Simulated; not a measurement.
# SrCd2Se2, PBE with spin-orbit coupling: a self-consistent calculation at fixed positions

Program: an electronic-structure code (development build), plane waves with its own PAW datasets. The cell is a known structure type with other elements put in, then strained and with its atoms displaced. It was generated, and needn't be a real material.

## Input

Lengths are in Å, energies in eV and positions fractional. Keys for the starting density, mixing and convergence are left out.

```yaml
crystal:
  lattice:
    - [2.338047, 4.06047, -0.013459]
    - [-2.294671, 4.035427, -0.008306]
    - [-0.008559, -0.020872, 7.766763]
  atoms:
    - { symbol: Sr, position: [0.001622, 0.014609, 0.969693] }
    - { symbol: Cd, position: [0.308311, 0.332461, 0.651047] }
    - { symbol: Cd, position: [0.711704, 0.647669, 0.359729] }
    - { symbol: Se, position: [0.350169, 0.302304, 0.260357] }
    - { symbol: Se, position: [0.681182, 0.665269, 0.744819] }
kpoints:
  mp_grid: { grid: [5, 5, 3], shift: [0.0, 0.0, 0.0] }
magnetization:
  noncollinear: true
  spin_orbit: true
scf:
  occupations: { method: gaussian, width: 0.1984 }
hamiltonian:
  pseudopotentials: { kind: paw_fr }
  xc: pbe
basis:
  ecutwfc: 420
```

## Result

- Free energy: -31000.6909 eV per cell, -6200.1382 eV per atom (its zero depends on the PAW datasets)
- Energy extrapolated to zero smearing: -31000.6600 eV per cell
- Valence electrons: 82
- k-points at the start of the run: 38
- Spin: spinor wavefunctions, with every site's spin moment under 0.01 μB

Electrons near each atom are the smooth valence density's integral over a sphere (radii in Å: Sr 1.40, Cd 1.40, Se 1.40). The spheres may overlap, only waves up to 11 Å⁻¹ are summed, and the values aren't ionic charges.

| Atom | Electrons |
|---|---|
| Sr 1 | 7.98 |
| Cd 2 | 18.73 |
| Cd 3 | 18.68 |
| Se 4 | 14.96 |
| Se 5 | 15.04 |

Long-wave Fourier components of the smooth valence density, as its integral over the cell times exp(-iG·r), in electrons:

| h k l | d, Å | Re | Im |
|---|---|---|---|
| 0 0 1 | 7.767 | -15.8 | 2.41 |
| 1 1 0 | 4.048 | -28.6 | -0.65 |
| 1 0 0 | 4.040 | -16.2 | 1.79 |
| 0 1 0 | 4.002 | -21.7 | -2.74 |
| 0 0 2 | 3.883 | -27.5 | 3.60 |
| 1 1 -1 | 3.597 | 16.0 | -0.98 |
| 1 0 -1 | 3.591 | 9.59 | -2.37 |
| 1 1 1 | 3.582 | 19.1 | 0.45 |
| 1 0 1 | 3.577 | 13.2 | 0.60 |
| 0 1 -1 | 3.559 | 17.7 | 0.16 |
| 0 1 1 | 3.557 | 13.8 | -0.46 |
| 1 1 -2 | 2.810 | 2.31 | -2.49 |
| 1 0 -2 | 2.806 | 38.3 | -2.08 |
| 1 1 2 | 2.795 | 37.5 | -0.70 |

This state isn't known to be the ground state.
